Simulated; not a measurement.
# LaSe, HSE06: a self-consistent calculation at fixed positions

Program: an electronic-structure code (development build), plane waves with its own PAW datasets. The cell is a known structure type with other elements put in, then strained and with its atoms displaced. It was generated, and needn't be a real material.

## Input

Lengths are in Å, energies in eV and positions fractional. Keys for the starting density, mixing and convergence are left out.

```yaml
crystal:
  lattice:
    - [0.031716, 3.14298, 3.049147]
    - [3.160837, 0.045822, 3.035041]
    - [3.263965, 3.232002, -0.057306]
  atoms:
    - { symbol: La, position: [0.999064, 0.019664, 0.96928] }
    - { symbol: Se, position: [0.461373, 0.545684, 0.51241] }
kpoints:
  mp_grid: { grid: [3, 3, 3], shift: [0, 0, 0] }
magnetization:
  spin_polarized: false
scf:
  occupations: { method: fermi_dirac }
hamiltonian:
  pseudopotentials: { kind: paw }
  xc: hse06
basis:
  ecutwfc: 420
```

## Result

The hybrid ran on the mesh above. Its free energy and density were then corrected to a 5×5×5 mesh, by adding the change that a PBE run showed between the two meshes.

- Free energy: -11729.1323 eV per cell, -5864.5661 eV per atom (its zero depends on the PAW datasets)
- Valence electrons: 27
- k-points at the start of the run: 14
- Spin: not polarised

Electrons near each atom are the smooth valence density's integral over a sphere (radii in Å: La 1.40, Se 1.40). The spheres may overlap, only waves up to 11 Å⁻¹ are summed, and the values aren't ionic charges.

| Atom | Electrons |
|---|---|
| La 1 | 8.12 |
| Se 2 | 15.12 |

Long-wave Fourier components of the smooth valence density, as its integral over the cell times exp(-iG·r), in electrons:

| h k l | d, Å | Re | Im |
|---|---|---|---|
| 0 0 1 | 3.723 | -7.03 | 2.02 |
| 1 1 1 | 3.633 | -6.90 | 1.90 |
| 1 0 0 | 3.588 | -6.63 | -2.90 |
| 0 1 0 | 3.567 | -6.53 | 2.81 |
| 0 1 1 | 3.194 | 14.9 | -3.74 |
| 1 0 1 | 3.162 | 15.3 | 2.70 |
| 1 1 0 | 3.070 | 15.1 | -0.97 |
| 1 1 2 | 2.296 | 10.8 | -1.18 |
| 1 0 -1 | 2.238 | 10.2 | 2.35 |
| 0 1 -1 | 2.217 | 10.3 | -2.39 |
| 1 -1 0 | 2.201 | 9.29 | 4.56 |
| 1 2 1 | 2.189 | 9.67 | -3.46 |
| 2 1 1 | 2.188 | 10.3 | 1.17 |
| 0 1 2 | 1.955 | -5.53 | 3.55 |

This state isn't known to be the ground state.
